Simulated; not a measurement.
# Al3PbI2La4, PBE: a self-consistent calculation at fixed positions

Program: an electronic-structure code (development build), plane waves with its own PAW datasets. The cell is a crystal's, with a point defect. It was generated, and needn't be a real material.

## Input

Lengths are in Å, energies in eV and positions fractional. Keys for the starting density, mixing and convergence are left out.

```yaml
crystal:
  lattice:
    - [4.34983, -0.003444, 0.003911]
    - [-2.177898, 3.777923, -0.011233]
    - [0.015751, -0.043139, 17.740444]
  atoms:
    - { symbol: Al, position: [0.683233, 0.352388, 0.013098] }
    - { symbol: Al, position: [0.330357, 0.629073, 0.5081] }
    - { symbol: Pb, position: [0.656545, 0.35701, 0.488274] }
    - { symbol: Al, position: [0.335103, 0.65725, 0.987399] }
    - { symbol: I, position: [0.279489, 0.657252, 0.251173] }
    - { symbol: I, position: [0.640882, 0.29202, 0.760106] }
    - { symbol: La, position: [0.003764, 0.94568, 0.122184] }
    - { symbol: La, position: [0.982399, 0.997422, 0.603528] }
    - { symbol: La, position: [0.045957, 0.061016, 0.387066] }
    - { symbol: La, position: [0.0518, 0.032485, 0.881164] }
kpoints:
  mp_grid: { grid: [5, 5, 1], shift: [0.0, 0.5, 0.0] }
magnetization:
  spin_polarized: true
scf:
  occupations: { method: fermi_dirac }
hamiltonian:
  pseudopotentials: { kind: paw }
  xc: pbe
total_charge: 1
basis:
  ecutwfc: 420
```

## Result

- Free energy: -53560.6280 eV per cell, -5356.0628 eV per atom (its zero depends on the PAW datasets)
- Energy extrapolated to zero smearing: -53560.5373 eV per cell
- Valence electrons: 100
- k-points at the start of the run: 13
- Spin: collinear, with every site's spin moment under 0.01 μB

Electrons near each atom are the smooth valence density's integral over a sphere (radii in Å: Al 1.40, Pb 1.40, I 1.40, La 1.40). The spheres may overlap, only waves up to 11 Å⁻¹ are summed, and the values aren't ionic charges.

| Atom | Electrons |
|---|---|
| Al 1 | 2.22 |
| Al 2 | 2.62 |
| Pb 3 | 12.58 |
| Al 4 | 2.22 |
| I 5 | 15.12 |
| I 6 | 15.11 |
| La 7 | 8.17 |
| La 8 | 8.25 |
| La 9 | 8.28 |
| La 10 | 8.18 |

Long-wave Fourier components of the smooth valence density, as its integral over the cell times exp(-iG·r), in electrons:

| h k l | d, Å | Re | Im |
|---|---|---|---|
| 0 0 1 | 17.740 | -10.9 | -1.55 |
| 0 0 2 | 8.870 | -5.96 | 4.09 |
| 0 0 3 | 5.913 | -15.1 | -1.04 |
| 0 0 4 | 4.435 | 14.8 | -1.95 |
| 0 1 0 | 3.776 | 3.71 | -9.21 |
| 1 -1 0 | 3.772 | 1.85 | -10.7 |
| 1 0 0 | 3.767 | 5.05 | 1.33 |
| 0 1 -1 | 3.697 | -16.7 | 3.67 |
| 1 -1 1 | 3.692 | 16.9 | 5.97 |
| 0 1 1 | 3.690 | 25.5 | 11.4 |
| 1 -1 -1 | 3.686 | -15.1 | 2.53 |
| 1 0 -1 | 3.685 | 23.7 | -1.10 |
| 1 0 1 | 3.684 | -16.7 | -11.9 |
| 0 0 5 | 3.548 | -2.52 | -1.54 |

This state isn't known to be the ground state.
